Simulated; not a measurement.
# Mo2S4, r2SCAN0: a self-consistent calculation at fixed positions

Program: an electronic-structure code (development build), plane waves with its own PAW datasets. The cell is a known structure type with other elements put in, then strained and with its atoms displaced. It was generated, and needn't be a real material.

## Input

Lengths are in Å, energies in eV and positions fractional. Keys for the starting density, mixing and convergence are left out.

```yaml
crystal:
  lattice:
    - [3.117585, 0.021277, 0.001665]
    - [-1.540366, 2.659756, -0.00524]
    - [0.006573, -0.0201, 12.279016]
  atoms:
    - { symbol: Mo, position: [0.33399, 0.670758, 0.242858] }
    - { symbol: Mo, position: [0.698462, 0.354333, 0.755052] }
    - { symbol: S, position: [0.351857, 0.664365, 0.620921] }
    - { symbol: S, position: [0.657044, 0.329739, 0.116528] }
    - { symbol: S, position: [0.363562, 0.665288, 0.882239] }
    - { symbol: S, position: [0.671779, 0.366549, 0.374639] }
kpoints:
  mp_grid: { grid: [4, 4, 1], shift: [0, 0, 0] }
magnetization:
  spin_polarized: false
scf:
  occupations: { method: fermi_dirac }
hamiltonian:
  pseudopotentials: { kind: paw }
  xc: r2scan0
basis:
  ecutwfc: 500
```

## Result

The hybrid ran on the mesh above. Its free energy and density were then corrected to a 7×7×2 mesh, by adding the change that an r2SCAN run showed between the two meshes.

- Free energy: -13560.6091 eV per cell, -2260.1015 eV per atom (its zero depends on the PAW datasets)
- Valence electrons: 52
- k-points at the start of the run: 10
- Spin: not polarised

Electrons near each atom are the smooth valence density's integral over a sphere (radii in Å: Mo 1.40, S 1.32). The spheres may overlap, only waves up to 11 Å⁻¹ are summed, and the values aren't ionic charges.

| Atom | Electrons |
|---|---|
| Mo 1 | 13.00 |
| Mo 2 | 12.95 |
| S 3 | 5.46 |
| S 4 | 5.58 |
| S 5 | 5.57 |
| S 6 | 5.49 |

Long-wave Fourier components of the smooth valence density, as its integral over the cell times exp(-iG·r), in electrons:

| h k l | d, Å | Re | Im |
|---|---|---|---|
| 0 0 1 | 12.279 | 1.32 | -0.07 |
| 0 0 2 | 6.139 | -22.5 | -0.30 |
| 0 0 3 | 4.093 | -1.61 | 0.12 |
| 0 0 4 | 3.070 | 4.86 | 0.03 |
| 1 0 0 | 2.708 | -10.6 | 0.92 |
| 1 -1 0 | 2.676 | -10.4 | 0.27 |
| 0 1 0 | 2.670 | -11.8 | 0.78 |
| 1 0 -1 | 2.645 | 6.91 | -0.94 |
| 1 0 1 | 2.644 | -7.89 | 0.91 |
| 1 -1 1 | 2.616 | 5.52 | 0.05 |
| 1 -1 -1 | 2.614 | -6.34 | 0.25 |
| 0 1 -1 | 2.611 | -6.40 | 0.53 |
| 0 1 1 | 2.607 | 6.27 | -0.79 |
| 1 0 -2 | 2.479 | 5.70 | -0.74 |

This state isn't known to be the ground state.
